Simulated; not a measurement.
# AgSbLi2, r2SCAN: a self-consistent calculation at fixed positions

Program: an electronic-structure code (development build), plane waves with its own PAW datasets. The cell is a known structure type with other elements put in, at an estimated volume, with no exact symmetry. It was generated, and needn't be a real material.

## Input

Lengths are in Å, energies in eV and positions fractional. Keys for the starting density, mixing and convergence are left out.

```yaml
crystal:
  lattice:
    - [0.05750587, 3.2152983, 3.2158174]
    - [3.3031144, 0.00584434, 3.26747893]
    - [3.25792981, 3.22177523, 0.05102893]
  atoms:
    - { symbol: Ag, position: [0.785653, 0.74822, 0.745279] }
    - { symbol: Sb, position: [0.002036, 0.955015, 0.020755] }
    - { symbol: Li, position: [0.236993, 0.27646, 0.221937] }
    - { symbol: Li, position: [0.543038, 0.41575, 0.539862] }
kpoints:
  mp_grid: { grid: [5, 5, 5], shift: [0.0, 0.0, 0.5] }
magnetization:
  spin_polarized: false
scf:
  occupations: { method: fermi_dirac, width: 0.1266 }
  lower_state_search: "off"
hamiltonian:
  pseudopotentials: { kind: paw }
  xc: r2scan
basis:
  ecutwfc: 500
```

## Result

- Free energy: -14514.9943 eV per cell, -3628.7486 eV per atom (its zero depends on the PAW datasets)
- Energy extrapolated to zero smearing: -14514.9933 eV per cell
- Valence electrons: 40
- k-points at the start of the run: 63
- Spin: not polarised

Electrons near each atom are the smooth valence density's integral over a sphere (radii in Å: Ag 1.40, Sb 1.40, Li 1.40). The spheres may overlap, only waves up to 11 Å⁻¹ are summed, and the values aren't ionic charges.

| Atom | Electrons |
|---|---|
| Ag 1 | 18.23 |
| Sb 2 | 13.31 |
| Li 3 | 2.81 |
| Li 4 | 2.71 |

Long-wave Fourier components of the smooth valence density, as the integral over the cell of the density times exp(-iG·r), in electrons:

| h k l | d, Å | Re | Im |
|---|---|---|---|
| 1 1 1 | 3.771 | 5.56 | -10.8 |
| 0 1 0 | 3.761 | 7.85 | 14.4 |
| 0 0 1 | 3.692 | 8.28 | 11.5 |
| 1 0 0 | 3.683 | 11.8 | 12.4 |
| 0 1 1 | 3.251 | -4.03 | 1.42 |
| 1 0 1 | 3.216 | -3.88 | -0.24 |
| 1 1 0 | 3.215 | -3.94 | 6.00 |
| 1 2 1 | 2.323 | 19.1 | 1.77 |
| 1 1 2 | 2.290 | 19.6 | -1.42 |
| 1 -1 0 | 2.282 | 18.6 | -4.99 |
| 0 1 -1 | 2.274 | 18.5 | 3.07 |
| 2 1 1 | 2.273 | 18.7 | -3.19 |
| 1 0 -1 | 2.250 | 19.1 | -1.84 |
| 1 2 2 | 1.976 | 5.38 | 7.86 |

This state isn't known to be the ground state.
